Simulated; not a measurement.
# F2Li2Pd2Se2, r2SCAN: a self-consistent calculation at fixed positions

Program: an electronic-structure code (development build), plane waves with its own PAW datasets. The cell is disordered. It was generated, and needn't be a real material.

## Input

Lengths are in Å, energies in eV and positions fractional. Keys for the starting density, mixing and convergence are left out.

```yaml
crystal:
  lattice:
    - [4.897081, 0.699067, 0.560165]
    - [-0.348591, 4.833004, -0.101188]
    - [0.473905, -0.220056, 4.734884]
  atoms:
    - { symbol: F, position: [0.429179, 0.919877, 0.948012] }
    - { symbol: F, position: [0.468396, 0.193051, 0.167262] }
    - { symbol: Li, position: [0.793074, 0.108626, 0.717843] }
    - { symbol: Li, position: [0.284552, 0.273323, 0.614586] }
    - { symbol: Pd, position: [0.49827, 0.74903, 0.495288] }
    - { symbol: Pd, position: [0.786916, 0.624477, 0.943159] }
    - { symbol: Se, position: [0.260917, 0.558538, 0.090404] }
    - { symbol: Se, position: [0.0383, 0.048337, 0.190992] }
kpoints:
  mp_grid: { grid: [4, 4, 4], shift: [0.5, 0.5, 0.5] }
magnetization:
  spin_polarized: false
scf:
  occupations: { method: fermi_dirac, width: 0.0321 }
  lower_state_search: "off"
hamiltonian:
  pseudopotentials: { kind: paw }
  xc: r2scan
basis:
  ecutwfc: 500
```

## Result

- Free energy: -26951.9468 eV per cell, -3368.9933 eV per atom (its zero depends on the PAW datasets)
- Energy extrapolated to zero smearing: -26951.9453 eV per cell
- Valence electrons: 88
- k-points at the start of the run: 32
- Spin: not polarised

Electrons near each atom are the smooth valence density's integral over a sphere (radii in Å: F 0.96, Li 1.40, Pd 1.40, Se 1.40). The spheres may overlap, only waves up to 11 Å⁻¹ are summed, and the values aren't ionic charges.

| Atom | Electrons |
|---|---|
| F 1 | 6.87 |
| F 2 | 6.81 |
| Li 3 | 2.83 |
| Li 4 | 2.80 |
| Pd 5 | 17.26 |
| Pd 6 | 17.31 |
| Se 7 | 15.21 |
| Se 8 | 15.07 |

Long-wave Fourier components of the smooth valence density, as its integral over the cell times exp(-iG·r), in electrons:

| h k l | d, Å | Re | Im |
|---|---|---|---|
| 1 0 0 | 4.857 | -11.2 | -6.05 |
| 0 1 0 | 4.816 | -1.29 | 19.8 |
| 0 0 1 | 4.646 | 21.9 | -14.6 |
| 1 0 1 | 3.775 | -2.29 | -6.24 |
| 1 1 0 | 3.573 | -2.33 | -13.3 |
| 0 1 -1 | 3.504 | -1.05 | 6.12 |
| 1 -1 0 | 3.285 | 9.17 | 9.88 |
| 0 1 1 | 3.203 | -14.3 | -6.88 |
| 1 0 -1 | 3.053 | 23.6 | 3.98 |
| 1 -1 1 | 2.982 | 3.88 | -21.2 |
| 1 1 1 | 2.960 | 0.12 | -3.14 |
| 1 1 -1 | 2.720 | -10.7 | 20.7 |
| 1 -1 -1 | 2.458 | -3.00 | -6.18 |
| 2 0 0 | 2.429 | 4.64 | 8.54 |

This state isn't known to be the ground state.
